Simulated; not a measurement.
# Tm2P4, r2SCAN: a self-consistent calculation at fixed positions

Program: an electronic-structure code (development build), plane waves with its own PAW datasets. The cell is a known structure type with other elements put in, then strained and with its atoms displaced. It was generated, and needn't be a real material.

## Input

Lengths are in Å, energies in eV and positions fractional. Keys for the starting density, mixing and convergence are left out.

```yaml
crystal:
  lattice:
    - [3.681341, 0.007137, 0.018402]
    - [0.007137, 3.768643, -0.003079]
    - [0.037589, -0.00629, 7.779491]
  atoms:
    - { symbol: Tm, position: [0.99199, 0.538988, 0.280692] }
    - { symbol: Tm, position: [0.518092, 0.992146, 0.734988] }
    - { symbol: P, position: [0.979145, 0.544251, 0.654554] }
    - { symbol: P, position: [0.491407, 0.980913, 0.354057] }
    - { symbol: P, position: [0.022703, 0.005309, 0.00815] }
    - { symbol: P, position: [0.499858, 0.552936, 0.011475] }
kpoints:
  mp_grid: { grid: [5, 5, 3], shift: [0.5, 0.5, 0.5] }
magnetization:
  spin_polarized: false
scf:
  occupations: { method: gaussian, width: 0.149 }
  lower_state_search: standard
hamiltonian:
  pseudopotentials: { kind: paw }
  xc: r2scan
basis:
  ecutwfc: 500
```

## Result

- Free energy: -28884.1992 eV per cell, -4814.0332 eV per atom (its zero depends on the PAW datasets)
- Energy extrapolated to zero smearing: -28884.1285 eV per cell
- Valence electrons: 66
- k-points at the start of the run: 38
- Spin: not polarised

Electrons near each atom are the smooth valence density's integral over a sphere (radii in Å: Tm 1.40, P 1.39). The spheres may overlap, only waves up to 11 Å⁻¹ are summed, and the values aren't ionic charges.

| Atom | Electrons |
|---|---|
| Tm 1 | 21.15 |
| Tm 2 | 21.13 |
| P 3 | 4.55 |
| P 4 | 4.55 |
| P 5 | 4.50 |
| P 6 | 4.51 |

Long-wave Fourier components of the smooth valence density, as its integral over the cell times exp(-iG·r), in electrons:

| h k l | d, Å | Re | Im |
|---|---|---|---|
| 0 0 1 | 7.779 | -2.67 | -0.09 |
| 0 0 2 | 3.890 | -30.8 | 2.84 |
| 0 1 0 | 3.769 | 0.72 | 7.05 |
| 1 0 0 | 3.681 | 0.07 | 2.73 |
| 0 1 -1 | 3.394 | -1.39 | -29.9 |
| 0 1 1 | 3.389 | 4.46 | 28.4 |
| 1 0 1 | 3.340 | -2.98 | -30.0 |
| 1 0 -1 | 3.315 | -0.13 | 28.4 |
| 0 1 -2 | 2.709 | -0.04 | 1.54 |
| 0 1 2 | 2.704 | -1.98 | -9.33 |
| 1 0 2 | 2.687 | 0.87 | 3.08 |
| 1 0 -2 | 2.661 | 0.32 | -8.23 |
| 1 1 0 | 2.638 | -28.6 | 3.04 |
| 1 -1 0 | 2.628 | -27.9 | -1.99 |

This state isn't known to be the ground state.
